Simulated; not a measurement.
# NiCl6Cd, HSE06: a self-consistent calculation at fixed positions

Program: an electronic-structure code (development build), plane waves with its own PAW datasets. The cell is a known structure type with other elements put in, at an estimated volume. It was generated, and needn't be a real material.

## Input

Lengths are in Å, energies in eV and positions fractional. Keys for the starting density, mixing and convergence are left out.

```yaml
crystal:
  lattice:
    - [6.352627, 0.0, 0.0]
    - [-3.176313, 5.501542, 0.0]
    - [-3.176313, 1.833847, 5.875858]
  atoms:
    - { symbol: Ni, position: [0.5, 0.5, 0.5] }
    - { symbol: Cl, position: [0.242, 0.118, 0.751] }
    - { symbol: Cl, position: [0.882, 0.373, 0.751] }
    - { symbol: Cl, position: [0.627, 0.758, 0.751] }
    - { symbol: Cl, position: [0.758, 0.882, 0.249] }
    - { symbol: Cl, position: [0.118, 0.627, 0.249] }
    - { symbol: Cl, position: [0.373, 0.242, 0.249] }
    - { symbol: Cd, position: [0.0, 0.0, 0.0] }
kpoints:
  mp_grid: { grid: [2, 2, 2], shift: [0, 0, 0] }
magnetization:
  spin_polarized: false
scf:
  occupations: { method: gaussian, width: 0.1586 }
hamiltonian:
  pseudopotentials: { kind: paw }
  xc: hse06
basis:
  ecutwfc: 420
```

## Result

The hybrid ran on the mesh above. Its free energy and density were then corrected to a 4×4×3 mesh, by adding the change that a PBE run showed between the two meshes.

- Free energy: -20578.4363 eV per cell, -2572.3045 eV per atom (its zero depends on the PAW datasets)
- Valence electrons: 80
- k-points at the start of the run: 4
- Spin: not polarised

Electrons near each atom are the smooth valence density's integral over a sphere (radii in Å: Ni 1.38, Cl 1.28, Cd 1.40). The spheres may overlap, only waves up to 11 Å⁻¹ are summed, and the values aren't ionic charges.

| Atom | Electrons |
|---|---|
| Ni 1 | 16.92 |
| Cl 2 | 6.14 |
| Cl 3 | 6.14 |
| Cl 4 | 6.14 |
| Cl 5 | 6.14 |
| Cl 6 | 6.14 |
| Cl 7 | 6.14 |
| Cd 8 | 18.88 |

Long-wave Fourier components of the smooth valence density, as its integral over the cell times exp(-iG·r), in electrons:

| h k l | d, Å | Re | Im |
|---|---|---|---|
| 0 0 1 | 5.876 | 1.48 | 0.00 |
| 0 1 0 | 5.252 | 2.15 | 0.00 |
| 1 -1 -1 | 5.252 | 2.15 | 0.00 |
| 1 0 0 | 5.252 | 2.15 | 0.00 |
| 0 1 1 | 4.667 | 36.0 | 0.00 |
| 1 0 -1 | 4.667 | 36.0 | 0.00 |
| 1 -1 0 | 4.667 | 36.0 | 0.00 |
| 0 1 -1 | 3.439 | 25.2 | 0.00 |
| 1 -1 -2 | 3.439 | 25.2 | 0.00 |
| 1 0 1 | 3.439 | 25.2 | 0.00 |
| 1 -2 -1 | 3.176 | 17.0 | 0.00 |
| 1 1 0 | 3.176 | 17.0 | 0.00 |
| 2 -1 -1 | 3.176 | 17.0 | 0.00 |
| 0 1 2 | 2.968 | -0.57 | 0.00 |

This state isn't known to be the ground state.
